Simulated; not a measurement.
# Sn2, r2SCAN: a self-consistent calculation at fixed positions

Program: an electronic-structure code (development build), plane waves with its own PAW datasets. The system is an isolated atom, molecule or cluster in a periodic box.

## Input

Lengths are in Å, energies in eV and positions fractional. Keys for the starting density, mixing and convergence are left out.

```yaml
crystal:
  lattice:
    - [10.298693, 0.0, 0.0]
    - [0.0, 10.386092, 0.0]
    - [0.0, 0.0, 12.363688]
  atoms:
    - { symbol: Sn, position: [0.631784, 0.019801, 0.329012] }
    - { symbol: Sn, position: [0.68103, 0.215276, 0.430304] }
kpoints:
  mp_grid: { grid: [1, 1, 1], shift: [0.0, 0.0, 0.0] }
magnetization:
  spin_polarized: false
scf:
  occupations: { method: fermi_dirac, width: 0.1302 }
  lower_state_search: "off"
hamiltonian:
  pseudopotentials: { kind: paw }
  xc: r2scan
basis:
  ecutwfc: 500
```

## Result

- Free energy: -12072.5910 eV per cell, -6036.2955 eV per atom (its zero depends on the PAW datasets)
- Energy extrapolated to zero smearing: -12072.3466 eV per cell
- Valence electrons: 28
- k-points at the start of the run: 1
- Spin: not polarised

Electrons near each atom are the smooth valence density's integral over a sphere (radii in Å: Sn 1.40). The spheres may overlap, only waves up to 11 Å⁻¹ are summed, and the values aren't ionic charges.

| Atom | Electrons |
|---|---|
| Sn 1 | 12.20 |
| Sn 2 | 12.20 |

Long-wave Fourier components of the smooth valence density, as its integral over the cell times exp(-iG·r), in electrons:

| h k l | d, Å | Re | Im |
|---|---|---|---|
| 0 0 1 | 12.364 | -18.6 | -17.5 |
| 0 1 0 | 10.386 | 16.0 | -14.6 |
| 1 0 0 | 10.299 | -14.5 | 21.7 |
| 0 1 1 | 7.952 | -15.2 | -0.27 |
| 0 1 -1 | 7.952 | -1.85 | 24.2 |
| 1 0 1 | 7.913 | 22.0 | -5.08 |
| 1 0 -1 | 7.913 | -4.19 | -24.7 |
| 1 1 0 | 7.313 | 2.70 | 17.8 |
| 1 -1 0 | 7.313 | -21.7 | 5.41 |
| 1 1 1 | 6.294 | 6.43 | -9.28 |
| 1 1 -1 | 6.294 | -17.1 | -13.4 |
| 1 -1 1 | 6.294 | 20.8 | 11.7 |
| 1 -1 -1 | 6.294 | 9.27 | -14.5 |
| 0 0 2 | 6.182 | 1.13 | 19.2 |

This state isn't known to be the ground state.
